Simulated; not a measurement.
# F4P2N, r2SCAN: a self-consistent calculation at fixed positions

Program: an electronic-structure code (development build), plane waves with its own PAW datasets. The cell is a crystal's, with a point defect. It was generated, and needn't be a real material.

## Input

Lengths are in Å, energies in eV and positions fractional. Keys for the starting density, mixing and convergence are left out.

```yaml
crystal:
  lattice:
    - [4.387209, 2.653518, -0.172784]
    - [4.420911, -2.707955, -0.135309]
    - [0.172305, 0.033853, -4.709882]
  atoms:
    - { symbol: F, position: [0.40904, 0.832913, 0.935521] }
    - { symbol: F, position: [0.574693, 0.168811, 0.440159] }
    - { symbol: F, position: [0.169687, 0.588736, 0.927216] }
    - { symbol: F, position: [0.852685, 0.431028, 0.40381] }
    - { symbol: P, position: [0.110232, 0.858081, 0.996561] }
    - { symbol: P, position: [0.878435, 0.145151, 0.488718] }
    - { symbol: "N", position: [0.078015, 0.918978, 0.28809] }
kpoints:
  mp_grid: { grid: [4, 4, 4], shift: [0.0, 0.0, 0.0] }
magnetization:
  spin_polarized: false
scf:
  occupations: { method: cold, width: 0.03 }
  lower_state_search: "off"
hamiltonian:
  pseudopotentials: { kind: paw }
  xc: r2scan
basis:
  ecutwfc: 500
```

## Result

- Free energy: -5139.1834 eV per cell, -734.1691 eV per atom (its zero depends on the PAW datasets)
- Energy extrapolated to zero smearing: -5139.1831 eV per cell
- Valence electrons: 43
- k-points at the start of the run: 36
- Spin: not polarised

Electrons near each atom are the smooth valence density's integral over a sphere (radii in Å: F 0.96, P 1.39, N 1.02). The spheres may overlap, only waves up to 11 Å⁻¹ are summed, and the values aren't ionic charges.

| Atom | Electrons |
|---|---|
| F 1 | 6.94 |
| F 2 | 6.87 |
| F 3 | 7.06 |
| F 4 | 6.93 |
| P 5 | 10.95 |
| P 6 | 9.21 |
| N 7 | 5.82 |

Long-wave Fourier components of the smooth valence density, as its integral over the cell times exp(-iG·r), in electrons:

| h k l | d, Å | Re | Im |
|---|---|---|---|
| 0 0 1 | 4.701 | -0.62 | -4.94 |
| 0 1 0 | 4.604 | 2.94 | 2.74 |
| 1 0 0 | 4.550 | 4.24 | -2.89 |
| 1 1 0 | 4.395 | 9.04 | 0.34 |
| 1 0 1 | 3.354 | 4.53 | -19.5 |
| 1 1 1 | 3.332 | -0.38 | -2.83 |
| 0 1 1 | 3.331 | -5.36 | 14.0 |
| 0 1 -1 | 3.249 | 3.91 | 18.3 |
| 1 0 -1 | 3.191 | -5.76 | -11.1 |
| 1 1 -1 | 3.102 | 2.09 | 2.24 |
| 1 -1 0 | 2.680 | -15.8 | -3.00 |
| 1 2 0 | 2.586 | 8.81 | 2.69 |
| 2 1 0 | 2.557 | 7.62 | -3.23 |
| 0 0 2 | 2.350 | 9.96 | 16.0 |

This state isn't known to be the ground state.
